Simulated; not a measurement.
# Ca2Ti2Si2O10, BLYP: a self-consistent calculation at fixed positions

Program: an electronic-structure code (development build), plane waves with its own PAW datasets. The cell matches entry 9005928 of the Crystallography Open Database, at 1.011 times its volume per atom.

## Input

Lengths are in Å, energies in eV and positions fractional. Keys for the starting density, mixing and convergence are left out.

```yaml
crystal:
  lattice:
    - [-7.09865142, 0.0, 0.0]
    - [-1.32922323, -4.39126812, 3.023887]
    - [-1.32922323, 4.39126812, 3.023887]
  atoms:
    - { symbol: Ca, position: [0.75, 0.831, 0.169] }
    - { symbol: Ca, position: [0.25, 0.169, 0.831] }
    - { symbol: Ti, position: [0.5, 0.5, 0.5] }
    - { symbol: Ti, position: [0.0, 0.5, 0.5] }
    - { symbol: Si, position: [0.25, 0.8173, 0.1827] }
    - { symbol: Si, position: [0.75, 0.1827, 0.8173] }
    - { symbol: O, position: [0.25, 0.4301, 0.5699] }
    - { symbol: O, position: [0.75, 0.5699, 0.4301] }
    - { symbol: O, position: [0.0896, 0.1181, 0.2511] }
    - { symbol: O, position: [0.4104, 0.7489, 0.8819] }
    - { symbol: O, position: [0.9104, 0.8819, 0.7489] }
    - { symbol: O, position: [0.5896, 0.2511, 0.1181] }
    - { symbol: O, position: [0.6172, 0.187, 0.6082] }
    - { symbol: O, position: [0.8828, 0.3918, 0.813] }
    - { symbol: O, position: [0.3828, 0.813, 0.3918] }
    - { symbol: O, position: [0.1172, 0.6082, 0.187] }
kpoints:
  mp_grid: { grid: [3, 4, 4], shift: [0.0, 0.5, 0.5] }
magnetization:
  spin_polarized: false
scf:
  occupations: { method: fermi_dirac }
  lower_state_search: "off"
hamiltonian:
  pseudopotentials: { kind: paw }
  xc: blyp
basis:
  ecutwfc: 420
```

## Result

- Free energy: -15655.3148 eV per cell, -978.4572 eV per atom (its zero depends on the PAW datasets)
- Energy extrapolated to zero smearing: -15655.3148 eV per cell
- Valence electrons: 112
- k-points at the start of the run: 16
- Spin: not polarised

Electrons near each atom are the smooth valence density's integral over a sphere (radii in Å: Ca 1.40, Ti 1.40, Si 1.40, O 0.95). The spheres may overlap, only waves up to 11 Å⁻¹ are summed, and the values aren't ionic charges.

| Atom | Electrons |
|---|---|
| Ca 1 | 8.50 |
| Ca 2 | 8.50 |
| Ti 3 | 11.87 |
| Ti 4 | 11.87 |
| Si 5 | 6.88 |
| Si 6 | 6.88 |
| O 7 | 5.78 |
| O 8 | 5.78 |
| O 9 | 5.85 |
| O 10 | 5.85 |
| O 11 | 5.85 |
| O 12 | 5.85 |
| O 13 | 5.85 |
| O 14 | 5.85 |
| O 15 | 5.85 |
| O 16 | 5.85 |

Long-wave Fourier components of the smooth valence density, as its integral over the cell times exp(-iG·r), in electrons:

| h k l | d, Å | Re | Im |
|---|---|---|---|
| 0 1 0 | 4.981 | -15.9 | 0.00 |
| 0 0 1 | 4.981 | -15.9 | 0.00 |
| 1 0 1 | 4.794 | 3.14 | 0.00 |
| 1 1 0 | 4.794 | -3.14 | 0.00 |
| 0 1 -1 | 4.391 | 10.2 | 0.00 |
| 1 -1 1 | 3.639 | -0.47 | 0.00 |
| 1 1 -1 | 3.639 | 0.47 | 0.00 |
| 1 -1 0 | 3.441 | -1.49 | 0.00 |
| 1 0 -1 | 3.441 | 1.49 | 0.00 |
| 2 0 1 | 3.260 | -27.9 | 0.00 |
| 2 1 0 | 3.260 | -27.9 | 0.00 |
| 2 0 0 | 3.249 | 1.27 | 0.00 |
| 0 1 1 | 3.024 | 29.3 | 0.00 |
| 2 1 1 | 2.861 | -7.09 | 0.00 |

This state isn't known to be the ground state.
